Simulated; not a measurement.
# Ge2Zr2Te2, PBE: a self-consistent calculation at fixed positions

Program: an electronic-structure code (development build), plane waves with its own PAW datasets. The cell is a known structure type with other elements put in, then strained and with its atoms displaced. It was generated, and needn't be a real material.

## Input

Lengths are in Å, energies in eV and positions fractional. Keys for the starting density, mixing and convergence are left out.

```yaml
crystal:
  lattice:
    - [3.774316, 0.155482, -0.152639]
    - [0.155482, 3.744994, 0.008993]
    - [-0.395455, 0.0233, 9.533072]
  atoms:
    - { symbol: Ge, position: [0.059338, 0.968075, 0.017399] }
    - { symbol: Ge, position: [0.47831, 0.484856, 0.993112] }
    - { symbol: Zr, position: [0.992277, 0.505528, 0.228941] }
    - { symbol: Zr, position: [0.53655, 0.965135, 0.771381] }
    - { symbol: Te, position: [0.991551, 0.517467, 0.627304] }
    - { symbol: Te, position: [0.53928, 0.984349, 0.359146] }
kpoints:
  mp_grid: { grid: [5, 5, 2], shift: [0.0, 0.5, 0.0] }
magnetization:
  spin_polarized: false
scf:
  occupations: { method: gaussian, width: 0.0193 }
  lower_state_search: "off"
hamiltonian:
  pseudopotentials: { kind: paw }
  xc: pbe
basis:
  ecutwfc: 420
```

## Result

- Free energy: -30921.1725 eV per cell, -5153.5287 eV per atom (its zero depends on the PAW datasets)
- Energy extrapolated to zero smearing: -30921.1724 eV per cell
- Valence electrons: 84
- k-points at the start of the run: 26
- Spin: not polarised

Electrons near each atom are the smooth valence density's integral over a sphere (radii in Å: Ge 1.40, Zr 1.40, Te 1.40). The spheres may overlap, only waves up to 11 Å⁻¹ are summed, and the values aren't ionic charges.

| Atom | Electrons |
|---|---|
| Ge 1 | 13.19 |
| Ge 2 | 13.18 |
| Zr 3 | 10.08 |
| Zr 4 | 9.99 |
| Te 5 | 14.22 |
| Te 6 | 14.25 |

Long-wave Fourier components of the smooth valence density, as its integral over the cell times exp(-iG·r), in electrons:

| h k l | d, Å | Re | Im |
|---|---|---|---|
| 0 0 1 | 9.509 | 9.64 | -1.74 |
| 0 0 2 | 4.755 | 3.60 | -1.76 |
| 1 0 0 | 3.755 | -0.11 | -0.05 |
| 0 1 0 | 3.735 | -0.36 | 5.32 |
| 1 0 -1 | 3.595 | -1.57 | -7.57 |
| 0 1 1 | 3.489 | -0.59 | -3.97 |
| 0 1 -1 | 3.465 | 1.43 | 3.71 |
| 1 0 1 | 3.398 | -1.44 | -6.20 |
| 0 0 3 | 3.170 | 30.2 | 0.17 |
| 1 0 -2 | 3.072 | 3.37 | 17.9 |
| 0 1 2 | 2.951 | -1.39 | 17.8 |
| 0 1 -2 | 2.923 | -2.08 | -19.0 |
| 1 0 2 | 2.836 | -1.99 | -29.5 |
| 1 1 0 | 2.765 | -9.88 | 2.30 |

This state isn't known to be the ground state.
